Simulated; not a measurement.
# Na2Ge2Al2, r2SCAN: a self-consistent calculation at fixed positions

Program: an electronic-structure code (development build), plane waves with its own PAW datasets. The cell is strained, with displaced atoms. It was generated, and needn't be a real material.

## Input

Lengths are in Å, energies in eV and positions fractional. Keys for the starting density, mixing and convergence are left out.

```yaml
crystal:
  lattice:
    - [4.038431, 0.023278, -0.007657]
    - [0.023278, 4.103992, 0.014795]
    - [-0.013658, 0.026389, 7.214075]
  atoms:
    - { symbol: Na, position: [0.243737, 0.223422, 0.608556] }
    - { symbol: Na, position: [0.769258, 0.770612, 0.376706] }
    - { symbol: Ge, position: [0.248468, 0.270397, 0.217529] }
    - { symbol: Ge, position: [0.755049, 0.74236, 0.770062] }
    - { symbol: Al, position: [0.797218, 0.273873, 0.009108] }
    - { symbol: Al, position: [0.269972, 0.788838, 0.002409] }
kpoints:
  mp_grid: { grid: [5, 5, 3], shift: [0.5, 0.0, 0.0] }
magnetization:
  spin_polarized: false
scf:
  occupations: { method: fermi_dirac }
  lower_state_search: "off"
hamiltonian:
  pseudopotentials: { kind: paw }
  xc: r2scan
basis:
  ecutwfc: 500
```

## Result

- Free energy: -12664.9972 eV per cell, -2110.8329 eV per atom (its zero depends on the PAW datasets)
- Energy extrapolated to zero smearing: -12664.9874 eV per cell
- Valence electrons: 52
- k-points at the start of the run: 38
- Spin: not polarised

Electrons near each atom are the smooth valence density's integral over a sphere (radii in Å: Na 1.40, Ge 1.40, Al 1.40). The spheres may overlap, only waves up to 11 Å⁻¹ are summed, and the values aren't ionic charges.

| Atom | Electrons |
|---|---|
| Na 1 | 8.34 |
| Na 2 | 8.35 |
| Ge 3 | 13.24 |
| Ge 4 | 13.08 |
| Al 5 | 2.21 |
| Al 6 | 2.18 |

Long-wave Fourier components of the smooth valence density, as the integral over the cell of the density times exp(-iG·r), in electrons:

| h k l | d, Å | Re | Im |
|---|---|---|---|
| 0 0 1 | 7.214 | -3.61 | -0.55 |
| 0 1 0 | 4.104 | 0.31 | 0.08 |
| 1 0 0 | 4.038 | 1.87 | -0.12 |
| 0 0 2 | 3.607 | -16.9 | -1.54 |
| 0 1 1 | 3.578 | -13.6 | 0.54 |
| 0 1 -1 | 3.556 | 9.90 | -1.35 |
| 1 0 -1 | 3.530 | 11.0 | -0.18 |
| 1 0 1 | 3.518 | -12.2 | -0.58 |
| 1 1 0 | 2.895 | -31.0 | 0.90 |
| 1 -1 0 | 2.862 | 31.0 | -0.21 |
| 0 1 2 | 2.719 | -16.6 | -1.53 |
| 0 1 -2 | 2.699 | 20.1 | -1.76 |
| 1 0 -2 | 2.695 | 18.1 | -2.13 |
| 1 1 1 | 2.689 | 9.85 | 0.07 |

This state isn't known to be the ground state.
